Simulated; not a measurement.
# Pd4Sm4Pb2, PBE: a self-consistent calculation at fixed positions

Program: an electronic-structure code (development build), plane waves with its own PAW datasets. The cell is strained, with displaced atoms. It was generated, and needn't be a real material.

## Input

Lengths are in Å, energies in eV and positions fractional. Keys for the starting density, mixing and convergence are left out.

```yaml
crystal:
  lattice:
    - [8.004673, -0.075049, -0.041341]
    - [-0.075049, 7.852585, 0.118237]
    - [-0.019897, 0.056908, 3.705837]
  atoms:
    - { symbol: Pd, position: [0.379917, 0.865254, 0.013464] }
    - { symbol: Pd, position: [0.132258, 0.37727, 0.99626] }
    - { symbol: Pd, position: [0.628392, 0.119786, 0.98977] }
    - { symbol: Pd, position: [0.862232, 0.618319, 0.998241] }
    - { symbol: Sm, position: [0.16958, 0.674071, 0.47451] }
    - { symbol: Sm, position: [0.32276, 0.17832, 0.536337] }
    - { symbol: Sm, position: [0.816046, 0.323707, 0.477913] }
    - { symbol: Sm, position: [0.671014, 0.809959, 0.531106] }
    - { symbol: Pb, position: [0.008744, 0.986517, 0.962463] }
    - { symbol: Pb, position: [0.504655, 0.505284, 0.991135] }
kpoints:
  mp_grid: { grid: [3, 3, 5], shift: [0.5, 0.5, 0.5] }
magnetization:
  spin_polarized: false
scf:
  occupations: { method: fermi_dirac }
  lower_state_search: "off"
hamiltonian:
  pseudopotentials: { kind: paw }
  xc: pbe
basis:
  ecutwfc: 420
```

## Result

- Free energy: -84671.9140 eV per cell, -8467.1914 eV per atom (its zero depends on the PAW datasets)
- Energy extrapolated to zero smearing: -84670.3384 eV per cell
- Valence electrons: 164
- k-points at the start of the run: 23
- Spin: not polarised

Electrons near each atom are the smooth valence density's integral over a sphere (radii in Å: Pd 1.40, Sm 1.40, Pb 1.40). The spheres may overlap, only waves up to 11 Å⁻¹ are summed, and the values aren't ionic charges.

| Atom | Electrons |
|---|---|
| Pd 1 | 17.34 |
| Pd 2 | 17.32 |
| Pd 3 | 17.32 |
| Pd 4 | 17.37 |
| Sm 5 | 13.75 |
| Sm 6 | 13.73 |
| Sm 7 | 13.75 |
| Sm 8 | 13.78 |
| Pb 9 | 12.07 |
| Pb 10 | 12.12 |

Long-wave Fourier components of the smooth valence density, as its integral over the cell times exp(-iG·r), in electrons:

| h k l | d, Å | Re | Im |
|---|---|---|---|
| 1 0 0 | 8.003 | -2.11 | 1.01 |
| 0 1 0 | 7.849 | -2.53 | 2.58 |
| 1 -1 0 | 5.657 | -17.3 | -0.51 |
| 1 1 0 | 5.552 | -18.6 | -2.00 |
| 2 0 0 | 4.002 | -9.94 | -3.47 |
| 0 2 0 | 3.924 | -7.73 | -0.31 |
| 0 0 1 | 3.704 | 31.0 | 4.11 |
| 2 -1 0 | 3.592 | 10.7 | -3.74 |
| 1 -2 0 | 3.550 | -8.12 | -0.70 |
| 2 1 0 | 3.538 | -4.16 | 2.62 |
| 1 2 0 | 3.498 | 13.0 | 2.23 |
| 0 1 1 | 3.390 | 1.71 | 5.27 |
| 1 0 -1 | 3.375 | -0.30 | 1.40 |
| 1 0 1 | 3.349 | -2.17 | -0.86 |

This state isn't known to be the ground state.
